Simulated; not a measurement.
# Te2Na2H2, PBE with spin-orbit coupling: a self-consistent calculation at fixed positions

Program: an electronic-structure code (development build), plane waves with its own PAW datasets. The cell is a known structure type with other elements put in, then strained and with its atoms displaced. It was generated, and needn't be a real material.

## Input

Lengths are in Å, energies in eV and positions fractional. Keys for the starting density, mixing and convergence are left out.

```yaml
crystal:
  lattice:
    - [1.686997, 2.994908, -0.035848]
    - [-1.814739, 3.068659, -0.000791]
    - [-0.114647, -0.069177, 11.332628]
  atoms:
    - { symbol: Te, position: [0.022982, 0.975351, 0.001936] }
    - { symbol: Te, position: [0.024241, 0.007796, 0.500028] }
    - { symbol: Na, position: [0.358234, 0.381311, 0.232315] }
    - { symbol: Na, position: [0.658019, 0.670836, 0.752843] }
    - { symbol: H, position: [0.638769, 0.65596, 0.082661] }
    - { symbol: H, position: [0.336965, 0.26167, 0.597356] }
kpoints:
  mp_grid: { grid: [6, 6, 2], shift: [0.5, 0.0, 0.0] }
magnetization:
  noncollinear: true
  spin_orbit: true
scf:
  occupations: { method: fermi_dirac }
hamiltonian:
  pseudopotentials: { kind: paw_fr }
  xc: pbe
basis:
  ecutwfc: 420
```

## Result

- Free energy: -16968.5681 eV per cell, -2828.0947 eV per atom (its zero depends on the PAW datasets)
- Energy extrapolated to zero smearing: -16968.5217 eV per cell
- Valence electrons: 52
- k-points at the start of the run: 36
- Spin: spinor wavefunctions, with every site's spin moment under 0.01 μB

Electrons near each atom are the smooth valence density's integral over a sphere (radii in Å: Te 1.40, Na 1.40, H 0.66). The spheres may overlap, only waves up to 11 Å⁻¹ are summed, and the values aren't ionic charges.

| Atom | Electrons |
|---|---|
| Te 1 | 14.08 |
| Te 2 | 14.01 |
| Na 3 | 8.25 |
| Na 4 | 8.23 |
| H 5 | 0.58 |
| H 6 | 0.57 |

Long-wave Fourier components of the smooth valence density, as its integral over the cell times exp(-iG·r), in electrons:

| h k l | d, Å | Re | Im |
|---|---|---|---|
| 0 0 1 | 11.330 | 1.16 | -0.06 |
| 0 0 2 | 5.665 | 12.1 | -3.42 |
| 0 0 3 | 3.777 | -2.51 | -0.82 |
| 0 1 0 | 3.087 | 10.5 | 2.24 |
| 1 1 0 | 3.030 | 14.4 | -1.27 |
| 0 1 1 | 2.987 | -10.6 | 4.21 |
| 1 0 0 | 2.976 | 9.90 | -2.44 |
| 0 1 -1 | 2.970 | 8.68 | 0.74 |
| 1 1 -1 | 2.936 | -11.4 | 4.81 |
| 1 1 1 | 2.917 | 12.1 | -1.28 |
| 1 0 -1 | 2.895 | 9.43 | -0.01 |
| 1 0 1 | 2.862 | -10.5 | 0.83 |
| 0 0 4 | 2.833 | 29.0 | 0.94 |
| 0 1 2 | 2.724 | 23.1 | 0.60 |

This state isn't known to be the ground state.
